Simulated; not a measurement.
# F5RbTl2Be, a composed functional: a self-consistent calculation at fixed positions

Program: an electronic-structure code (development build), plane waves with its own PAW datasets. The cell is a crystal's, with a point defect. It was generated, and needn't be a real material.

## Input

Lengths are in Å, energies in eV and positions fractional. Keys for the starting density, mixing and convergence are left out.

```yaml
crystal:
  lattice:
    - [0.077395, 4.574253, 4.514844]
    - [4.641681, 0.035638, 4.556601]
    - [4.705625, 4.679954, -0.028306]
  atoms:
    - { symbol: F, position: [0.780424, 0.225776, 0.204397] }
    - { symbol: F, position: [0.248747, 0.785854, 0.209445] }
    - { symbol: F, position: [0.229719, 0.756492, 0.755646] }
    - { symbol: F, position: [0.214503, 0.225701, 0.767632] }
    - { symbol: F, position: [0.762801, 0.780177, 0.232353] }
    - { symbol: Rb, position: [0.472834, 0.478576, 0.501291] }
    - { symbol: Tl, position: [0.231142, 0.263735, 0.268465] }
    - { symbol: Tl, position: [0.734344, 0.769595, 0.742442] }
    - { symbol: Be, position: [0.045088, 0.953716, 0.007585] }
kpoints:
  mp_grid: { grid: [4, 4, 4], shift: [0.0, 0.0, 0.0] }
magnetization:
  spin_polarized: false
scf:
  occupations: { method: cold, width: 0.0226 }
  lower_state_search: "off"
hamiltonian:
  pseudopotentials: { kind: paw }
  xc: { exchange: pbe, correlation: pbe }
basis:
  ecutwfc: 420
```

## Result

- Free energy: -30294.2660 eV per cell, -3366.0296 eV per atom (its zero depends on the PAW datasets)
- Energy extrapolated to zero smearing: -30294.2660 eV per cell
- Valence electrons: 72
- k-points at the start of the run: 36
- Spin: not polarised

Electrons near each atom are the smooth valence density's integral over a sphere (radii in Å: F 0.96, Rb 1.40, Tl 1.40, Be 1.31). The spheres may overlap, only waves up to 11 Å⁻¹ are summed, and the values aren't ionic charges.

| Atom | Electrons |
|---|---|
| F 1 | 6.63 |
| F 2 | 6.67 |
| F 3 | 6.64 |
| F 4 | 6.66 |
| F 5 | 6.62 |
| Rb 6 | 7.60 |
| Tl 7 | 11.05 |
| Tl 8 | 11.05 |
| Be 9 | 1.34 |

Long-wave Fourier components of the smooth valence density, as its integral over the cell times exp(-iG·r), in electrons:

| h k l | d, Å | Re | Im |
|---|---|---|---|
| 0 0 1 | 5.384 | -2.17 | -6.26 |
| 1 1 1 | 5.340 | -0.04 | -8.46 |
| 0 1 0 | 5.287 | -0.32 | 5.91 |
| 1 0 0 | 5.223 | -1.29 | -7.96 |
| 0 1 1 | 4.633 | -4.88 | 1.31 |
| 1 0 1 | 4.607 | 7.74 | -0.26 |
| 1 1 0 | 4.550 | -5.31 | 0.05 |
| 1 1 2 | 3.318 | 15.2 | -3.87 |
| 0 1 -1 | 3.262 | 15.2 | 1.87 |
| 1 2 1 | 3.252 | 3.24 | -3.78 |
| 1 0 -1 | 3.241 | 3.25 | 2.36 |
| 1 -1 0 | 3.218 | 14.2 | 3.70 |
| 2 1 1 | 3.213 | 14.2 | 2.77 |
| 0 1 2 | 2.813 | -3.87 | -7.19 |

This state isn't known to be the ground state.
